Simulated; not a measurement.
# In2Br6, PBE with spin-orbit coupling: a self-consistent calculation at fixed positions

Program: an electronic-structure code (development build), plane waves with its own PAW datasets. The cell is strained, with displaced atoms. It was generated, and needn't be a real material.

## Input

Lengths are in Å, energies in eV and positions fractional. Keys for the starting density, mixing and convergence are left out.

```yaml
crystal:
  lattice:
    - [6.709976, -0.016678, -0.059745]
    - [3.369594, -5.739782, -0.077888]
    - [2.23556, -0.057156, -6.356817]
  atoms:
    - { symbol: In, position: [0.183843, 0.637496, 0.981113] }
    - { symbol: In, position: [0.826457, 0.325233, 0.998694] }
    - { symbol: Br, position: [0.223704, 0.987375, 0.786066] }
    - { symbol: Br, position: [0.763516, 0.008493, 0.253869] }
    - { symbol: Br, position: [0.911053, 0.647509, 0.796357] }
    - { symbol: Br, position: [0.438408, 0.627073, 0.24369] }
    - { symbol: Br, position: [0.08897, 0.338765, 0.225244] }
    - { symbol: Br, position: [0.570446, 0.337348, 0.754157] }
kpoints:
  mp_grid: { grid: [3, 3, 3], shift: [0.5, 0.5, 0.0] }
magnetization:
  noncollinear: true
  spin_orbit: true
scf:
  occupations: { method: fermi_dirac }
hamiltonian:
  pseudopotentials: { kind: paw_fr }
  xc: pbe
basis:
  ecutwfc: 420
```

## Result

- Free energy: -27906.4697 eV per cell, -3488.3087 eV per atom (its zero depends on the PAW datasets)
- Energy extrapolated to zero smearing: -27906.4697 eV per cell
- Valence electrons: 68
- k-points at the start of the run: 14
- Spin: spinor wavefunctions, with every site's spin moment under 0.01 μB

Electrons near each atom are the smooth valence density's integral over a sphere (radii in Å: In 1.40, Br 1.40). The spheres may overlap, only waves up to 11 Å⁻¹ are summed, and the values aren't ionic charges.

| Atom | Electrons |
|---|---|
| In 1 | 11.53 |
| In 2 | 11.51 |
| Br 3 | 6.14 |
| Br 4 | 6.09 |
| Br 5 | 6.19 |
| Br 6 | 6.11 |
| Br 7 | 6.13 |
| Br 8 | 6.13 |

Long-wave Fourier components of the smooth valence density, as the integral over the cell of the density times exp(-iG·r), in electrons:

| h k l | d, Å | Re | Im |
|---|---|---|---|
| 0 0 1 | 6.336 | 26.2 | 0.91 |
| 0 1 0 | 5.731 | -13.8 | -2.28 |
| 1 0 0 | 5.530 | 9.74 | 0.05 |
| 1 1 0 | 5.526 | 12.3 | 1.42 |
| 1 1 1 | 4.988 | 8.79 | 0.39 |
| 1 0 1 | 4.935 | 12.1 | -0.23 |
| 0 1 1 | 4.285 | -12.4 | -1.08 |
| 0 1 -1 | 4.216 | -9.20 | -0.38 |
| 1 0 -1 | 3.672 | 7.41 | -1.62 |
| 1 1 -1 | 3.648 | 7.60 | -0.67 |
| 2 1 1 | 3.309 | 17.3 | 1.85 |
| 1 -1 0 | 3.269 | -14.0 | 2.15 |
| 1 2 0 | 3.267 | -13.7 | -3.20 |
| 1 1 2 | 3.203 | 4.66 | 0.37 |

This state isn't known to be the ground state.
